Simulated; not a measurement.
# In4Sr2As4, a composed functional: a self-consistent calculation at fixed positions

Program: an electronic-structure code (development build), plane waves with its own PAW datasets. The cell is strained, with displaced atoms. It was generated, and needn't be a real material.

## Input

Lengths are in Å, energies in eV and positions fractional. Keys for the starting density, mixing and convergence are left out.

```yaml
crystal:
  lattice:
    - [2.128671, 3.665996, 0.01009]
    - [-2.062657, 3.627883, -0.031634]
    - [0.178966, -0.053352, 18.620318]
  atoms:
    - { symbol: In, position: [0.422566, 0.314887, 0.177295] }
    - { symbol: In, position: [0.708407, 0.668462, 0.673754] }
    - { symbol: In, position: [0.380111, 0.307113, 0.32627] }
    - { symbol: In, position: [0.728327, 0.643511, 0.828739] }
    - { symbol: Sr, position: [0.997193, 0.980824, 0.000245] }
    - { symbol: Sr, position: [0.010175, 0.985829, 0.504521] }
    - { symbol: As, position: [0.262268, 0.3507, 0.591524] }
    - { symbol: As, position: [0.7043, 0.688189, 0.11459] }
    - { symbol: As, position: [0.43267, 0.288411, 0.892768] }
    - { symbol: As, position: [0.637614, 0.661513, 0.376237] }
kpoints:
  mp_grid: { grid: [5, 5, 1], shift: [0.5, 0.0, 0.0] }
magnetization:
  spin_polarized: false
scf:
  occupations: { method: fermi_dirac }
  lower_state_search: "off"
hamiltonian:
  pseudopotentials: { kind: paw }
  xc: { exchange: r2scan, correlation: pbesol }
basis:
  ecutwfc: 500
```

## Result

- Free energy: -49094.5698 eV per cell, -4909.4570 eV per atom (its zero depends on the PAW datasets)
- Energy extrapolated to zero smearing: -49094.5617 eV per cell
- Valence electrons: 132
- k-points at the start of the run: 13
- Spin: not polarised

Electrons near each atom are the smooth valence density's integral over a sphere (radii in Å: In 1.40, Sr 1.40, As 1.40). The spheres may overlap, only waves up to 11 Å⁻¹ are summed, and the values aren't ionic charges.

| Atom | Electrons |
|---|---|
| In 1 | 11.48 |
| In 2 | 11.36 |
| In 3 | 11.57 |
| In 4 | 11.41 |
| Sr 5 | 8.03 |
| Sr 6 | 8.09 |
| As 7 | 14.28 |
| As 8 | 14.24 |
| As 9 | 14.24 |
| As 10 | 14.30 |

Long-wave Fourier components of the smooth valence density, as the integral over the cell of the density times exp(-iG·r), in electrons:

| h k l | d, Å | Re | Im |
|---|---|---|---|
| 0 0 1 | 18.617 | -0.36 | -2.87 |
| 0 0 2 | 9.309 | 1.02 | 0.97 |
| 0 0 3 | 6.206 | -1.92 | 6.40 |
| 0 0 4 | 4.654 | -44.1 | -7.21 |
| 0 0 5 | 3.724 | -1.73 | 12.8 |
| 1 0 0 | 3.662 | -28.3 | 10.3 |
| 1 1 0 | 3.646 | -28.4 | 5.93 |
| 0 1 0 | 3.605 | -24.9 | -0.57 |
| 1 0 1 | 3.603 | -6.25 | 19.6 |
| 1 0 -1 | 3.584 | -2.80 | -0.43 |
| 1 1 -1 | 3.583 | 0.00 | 10.2 |
| 1 1 1 | 3.574 | 5.16 | 0.76 |
| 0 1 -1 | 3.552 | 5.36 | 1.09 |
| 0 1 1 | 3.526 | 2.25 | -0.60 |

This state isn't known to be the ground state.
